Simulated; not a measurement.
# Bi2Na6, a composed functional: a self-consistent calculation at fixed positions

Program: an electronic-structure code (development build), plane waves with its own PAW datasets. The cell matches entry 1010291 of the Crystallography Open Database, at 1.004 times its volume per atom.

## Input

Lengths are in Å, energies in eV and positions fractional. Keys for the starting density, mixing and convergence are left out.

```yaml
crystal:
  lattice:
    - [5.4558, 0.0, 0.0]
    - [-2.7279, 4.724865, 0.0]
    - [0.0, 0.0, 9.668823]
  atoms:
    - { symbol: Bi, position: [0.3333, 0.6667, 0.25] }
    - { symbol: Bi, position: [0.6666, 0.3333, 0.75] }
    - { symbol: Na, position: [0.0, 0.0, 0.25] }
    - { symbol: Na, position: [0.0, 0.0, 0.75] }
    - { symbol: Na, position: [0.3333, 0.6667, 0.583] }
    - { symbol: Na, position: [0.6666, 0.3333, 0.083] }
    - { symbol: Na, position: [0.3333, 0.6667, 0.917] }
    - { symbol: Na, position: [0.6667, 0.3334, 0.417] }
kpoints:
  mp_grid: { grid: [4, 4, 2], shift: [0.0, 0.0, 0.5] }
magnetization:
  spin_polarized: false
scf:
  occupations: { method: fermi_dirac }
  lower_state_search: "off"
hamiltonian:
  pseudopotentials: { kind: paw }
  xc:
    exchange: { pbe: { weight: 1.0, kappa: 1.283, mu: 0.2349 } }
    correlation: pbe
basis:
  ecutwfc: 420
```

## Result

- Free energy: -33818.8059 eV per cell, -4227.3507 eV per atom (its zero depends on the PAW datasets)
- Energy extrapolated to zero smearing: -33818.8019 eV per cell
- Valence electrons: 84
- k-points at the start of the run: 16
- Spin: not polarised

Electrons near each atom are the smooth valence density's integral over a sphere (radii in Å: Bi 1.40, Na 1.40). The spheres may overlap, only waves up to 11 Å⁻¹ are summed, and the values aren't ionic charges.

| Atom | Electrons |
|---|---|
| Bi 1 | 12.94 |
| Bi 2 | 12.94 |
| Na 3 | 8.27 |
| Na 4 | 8.27 |
| Na 5 | 8.22 |
| Na 6 | 8.22 |
| Na 7 | 8.22 |
| Na 8 | 8.22 |

Long-wave Fourier components of the smooth valence density, as its integral over the cell times exp(-iG·r), in electrons:

| h k l | d, Å | Re | Im |
|---|---|---|---|
| 0 0 2 | 4.834 | -23.3 | 0.00 |
| 0 1 0 | 4.725 | -11.5 | 0.00 |
| 1 0 0 | 4.725 | -11.5 | -0.01 |
| 1 -1 0 | 4.725 | -11.6 | -0.01 |
| 0 1 1 | 4.245 | 5.79 | 0.00 |
| 0 1 -1 | 4.245 | -5.78 | 0.00 |
| 1 0 1 | 4.245 | -5.78 | -0.01 |
| 1 0 -1 | 4.245 | 5.78 | 0.00 |
| 1 -1 1 | 4.245 | 5.78 | 0.00 |
| 1 -1 -1 | 4.245 | -5.78 | 0.00 |
| 0 1 2 | 3.379 | -12.0 | 0.00 |
| 0 1 -2 | 3.379 | -12.0 | 0.00 |
| 1 0 2 | 3.379 | -12.0 | 0.00 |
| 1 0 -2 | 3.379 | -12.0 | 0.00 |

This state isn't known to be the ground state.
